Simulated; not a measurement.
# Fe4Si2O8, a composed functional: a self-consistent calculation at fixed positions

Program: an electronic-structure code (development build), plane waves with its own PAW datasets. The cell matches entry 9005826 of the Crystallography Open Database, at 0.981 times its volume per atom.

## Input

Lengths are in Å, energies in eV and positions fractional. Keys for the starting density, mixing and convergence are left out.

```yaml
crystal:
  lattice:
    - [0.0, 4.14295999, 4.14295999]
    - [4.14295999, 0.0, 4.14295999]
    - [4.14295999, 4.14295999, 0.0]
  atoms:
    - { symbol: Fe, position: [0.625, 0.625, 0.625] }
    - { symbol: Fe, position: [0.125, 0.625, 0.625] }
    - { symbol: Fe, position: [0.625, 0.625, 0.125] }
    - { symbol: Fe, position: [0.625, 0.125, 0.625] }
    - { symbol: Si, position: [0.0, 0.0, 0.0] }
    - { symbol: Si, position: [0.25, 0.25, 0.25] }
    - { symbol: O, position: [0.3654, 0.3654, 0.3654] }
    - { symbol: O, position: [0.3462, 0.8846, 0.8846] }
    - { symbol: O, position: [0.3654, 0.3654, 0.9038] }
    - { symbol: O, position: [0.8846, 0.3462, 0.8846] }
    - { symbol: O, position: [0.9038, 0.3654, 0.3654] }
    - { symbol: O, position: [0.8846, 0.8846, 0.8846] }
    - { symbol: O, position: [0.3654, 0.9038, 0.3654] }
    - { symbol: O, position: [0.8846, 0.8846, 0.3462] }
kpoints:
  mp_grid: { grid: [4, 4, 4], shift: [0.0, 0.0, 0.0] }
magnetization:
  spin_polarized: false
scf:
  occupations: { method: fermi_dirac }
  lower_state_search: "off"
hamiltonian:
  pseudopotentials: { kind: paw }
  xc:
    exchange: { pbe: { weight: 1.0, kappa: 1.061, mu: 0.1918 } }
    correlation: pbe
basis:
  ecutwfc: 420
```

## Result

- Free energy: -23678.4604 eV per cell, -1691.3186 eV per atom (its zero depends on the PAW datasets)
- Energy extrapolated to zero smearing: -23678.1388 eV per cell
- Valence electrons: 120
- k-points at the start of the run: 8
- Spin: not polarised

Electrons near each atom are the smooth valence density's integral over a sphere (radii in Å: Fe 1.40, Si 1.40, O 0.95). The spheres may overlap, only waves up to 11 Å⁻¹ are summed, and the values aren't ionic charges.

| Atom | Electrons |
|---|---|
| Fe 1 | 15.52 |
| Fe 2 | 15.52 |
| Fe 3 | 15.52 |
| Fe 4 | 15.52 |
| Si 5 | 6.72 |
| Si 6 | 6.72 |
| O 7 | 5.77 |
| O 8 | 5.77 |
| O 9 | 5.77 |
| O 10 | 5.77 |
| O 11 | 5.77 |
| O 12 | 5.77 |
| O 13 | 5.77 |
| O 14 | 5.77 |

Long-wave Fourier components of the smooth valence density, as its integral over the cell times exp(-iG·r), in electrons:

| h k l | d, Å | Re | Im |
|---|---|---|---|
| 0 0 1 | 4.784 | -14.4 | 14.4 |
| 0 1 0 | 4.784 | -14.4 | 14.4 |
| 1 0 0 | 4.784 | -14.4 | 14.4 |
| 1 1 1 | 4.784 | -14.4 | -14.4 |
| 0 1 -1 | 2.929 | 2.21 | 0.00 |
| 1 0 -1 | 2.929 | 2.21 | 0.00 |
| 1 1 2 | 2.929 | 2.21 | 0.00 |
| 1 2 1 | 2.929 | 2.21 | 0.00 |
| 1 -1 0 | 2.929 | 2.21 | 0.00 |
| 2 1 1 | 2.929 | 2.21 | 0.00 |
| 0 1 2 | 2.498 | 15.5 | 15.5 |
| 0 2 1 | 2.498 | 15.5 | 15.5 |
| 1 0 2 | 2.498 | 15.5 | 15.5 |
| 1 1 -1 | 2.498 | 15.5 | -15.5 |

This state isn't known to be the ground state.
